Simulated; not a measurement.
# Ti2Cd, PBEsol: a self-consistent calculation at fixed positions

Program: an electronic-structure code (development build), plane waves with its own PAW datasets. The cell is strained, with displaced atoms. It was generated, and needn't be a real material.

## Input

Lengths are in Å, energies in eV and positions fractional. Keys for the starting density, mixing and convergence are left out.

```yaml
crystal:
  lattice:
    - [-0.010697, 2.896273, 0.012312]
    - [2.921621, -0.010697, -0.006317]
    - [1.470256, 1.413953, -6.824709]
  atoms:
    - { symbol: Ti, position: [0.364844, 0.30889, 0.348886] }
    - { symbol: Ti, position: [0.643786, 0.662235, 0.647514] }
    - { symbol: Cd, position: [0.992734, 0.011656, 0.013002] }
kpoints:
  mp_grid: { grid: [6, 6, 3], shift: [0.0, 0.0, 0.5] }
magnetization:
  spin_polarized: false
scf:
  occupations: { method: methfessel_paxton, width: 0.1077 }
  lower_state_search: "off"
hamiltonian:
  pseudopotentials: { kind: paw }
  xc: pbesol
basis:
  ecutwfc: 420
```

## Result

- Free energy: -13131.9255 eV per cell, -4377.3085 eV per atom (its zero depends on the PAW datasets)
- Energy extrapolated to zero smearing: -13131.9269 eV per cell
- Valence electrons: 44
- k-points at the start of the run: 56
- Spin: not polarised

Electrons near each atom are the smooth valence density's integral over a sphere (radii in Å: Ti 1.40, Cd 1.40). The spheres may overlap, only waves up to 11 Å⁻¹ are summed, and the values aren't ionic charges.

| Atom | Electrons |
|---|---|
| Ti 1 | 10.84 |
| Ti 2 | 10.79 |
| Cd 3 | 18.86 |

Long-wave Fourier components of the smooth valence density, as its integral over the cell times exp(-iG·r), in electrons:

| h k l | d, Å | Re | Im |
|---|---|---|---|
| 0 0 1 | 6.827 | 5.54 | -1.64 |
| 0 0 2 | 3.414 | 9.73 | -2.47 |
| 0 1 1 | 2.859 | 6.53 | -2.65 |
| 0 1 0 | 2.854 | 6.85 | -1.52 |
| 1 0 0 | 2.838 | 4.10 | 0.83 |
| 1 0 1 | 2.828 | 9.61 | -0.40 |
| 0 1 2 | 2.463 | 23.0 | -1.34 |
| 0 1 -1 | 2.454 | 23.3 | 1.04 |
| 1 0 -1 | 2.453 | 23.4 | 0.99 |
| 1 0 2 | 2.434 | 22.3 | -1.38 |
| 0 0 3 | 2.276 | 20.8 | -2.21 |
| 1 -1 0 | 2.064 | 19.2 | -0.02 |
| 1 1 1 | 2.049 | 19.1 | -0.30 |
| 0 1 3 | 1.999 | 1.94 | -3.72 |

This state isn't known to be the ground state.
